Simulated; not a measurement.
# Ca4Mn4Ge4, r2SCAN: a self-consistent calculation at fixed positions

Program: an electronic-structure code (development build), plane waves with its own PAW datasets. The cell is a known structure type with other elements put in, at an estimated volume. It was generated, and needn't be a real material.

## Input

Lengths are in Å, energies in eV and positions fractional. Keys for the starting density, mixing and convergence are left out.

```yaml
crystal:
  lattice:
    - [4.139253, 0.0, 0.0]
    - [-2.069627, 3.584701, 0.0]
    - [0.0, 0.0, 16.963591]
  atoms:
    - { symbol: Ca, position: [0.0, 0.0, 0.25] }
    - { symbol: Ca, position: [0.0, 0.0, 0.75] }
    - { symbol: Mn, position: [0.3333, 0.6667, 0.1467], spin: 4.5 }
    - { symbol: Mn, position: [0.6666, 0.3333, 0.6467], spin: -4.5 }
    - { symbol: Mn, position: [0.3333, 0.6667, 0.3533], spin: 4.5 }
    - { symbol: Mn, position: [0.6667, 0.3334, 0.8533], spin: -4.5 }
    - { symbol: Ge, position: [0.3333, 0.6667, 0.6145] }
    - { symbol: Ge, position: [0.6666, 0.3333, 0.1145] }
    - { symbol: Ge, position: [0.3333, 0.6667, 0.8855] }
    - { symbol: Ge, position: [0.6667, 0.3334, 0.3855] }
    - { symbol: Ca, position: [0.0, 0.0, 0.0] }
    - { symbol: Ca, position: [0.0, 0.0, 0.5] }
kpoints:
  mp_grid: { grid: [5, 5, 1], shift: [0.0, 0.0, 0.5] }
magnetization:
  spin_polarized: true
scf:
  occupations: { method: fermi_dirac, width: 0.0106 }
hamiltonian:
  pseudopotentials: { kind: paw }
  xc: r2scan
basis:
  ecutwfc: 500
```

## Result

- Free energy: -40118.3087 eV per cell, -3343.1924 eV per atom (its zero depends on the PAW datasets)
- Energy extrapolated to zero smearing: -40118.3071 eV per cell
- Valence electrons: 156
- k-points at the start of the run: 9
- Spin: collinear
- Total spin moment of the cell: about 0.0 μB

Electrons near each atom are the smooth valence density's integral over a sphere (radii in Å: Ca 1.40, Mn 1.40, Ge 1.40). The spheres may overlap, only waves up to 11 Å⁻¹ are summed, and the values aren't ionic charges. The spin moments are the program's own, from other spheres that don't overlap.

| Atom | Electrons | Spin moment, μB |
|---|---|---|
| Ca 1 | 8.55 | 0.01 |
| Ca 2 | 8.55 | -0.01 |
| Mn 3 | 14.30 | 3.77 |
| Mn 4 | 14.30 | -3.77 |
| Mn 5 | 14.30 | 3.77 |
| Mn 6 | 14.30 | -3.77 |
| Ge 7 | 13.23 | 0.10 |
| Ge 8 | 13.23 | -0.10 |
| Ge 9 | 13.23 | 0.10 |
| Ge 10 | 13.23 | -0.10 |
| Ca 11 | 8.48 | 0.00 |
| Ca 12 | 8.48 | 0.00 |

Long-wave Fourier components of the smooth valence density, as the integral over the cell of the density times exp(-iG·r), in electrons:

| h k l | d, Å | Re | Im |
|---|---|---|---|
| 0 0 2 | 8.482 | -8.35 | 0.00 |
| 0 0 4 | 4.241 | -57.6 | 0.00 |
| 1 0 0 | 3.585 | -18.6 | 0.00 |
| 0 1 0 | 3.585 | -18.6 | 0.00 |
| 1 -1 0 | 3.585 | -18.6 | -0.01 |
| 1 0 1 | 3.507 | -6.88 | 0.00 |
| 1 0 -1 | 3.507 | 6.88 | 0.00 |
| 0 1 1 | 3.507 | 6.88 | 0.00 |
| 0 1 -1 | 3.507 | -6.88 | 0.00 |
| 1 -1 1 | 3.507 | 6.88 | 0.00 |
| 1 -1 -1 | 3.507 | -6.88 | 0.00 |
| 1 0 2 | 3.302 | 3.22 | 0.01 |
| 1 0 -2 | 3.302 | 3.23 | -0.01 |
| 0 1 2 | 3.302 | 3.22 | -0.01 |

A later search on this cell and these settings reached a state 1.5 meV per atom lower, so the state above isn't the ground state.
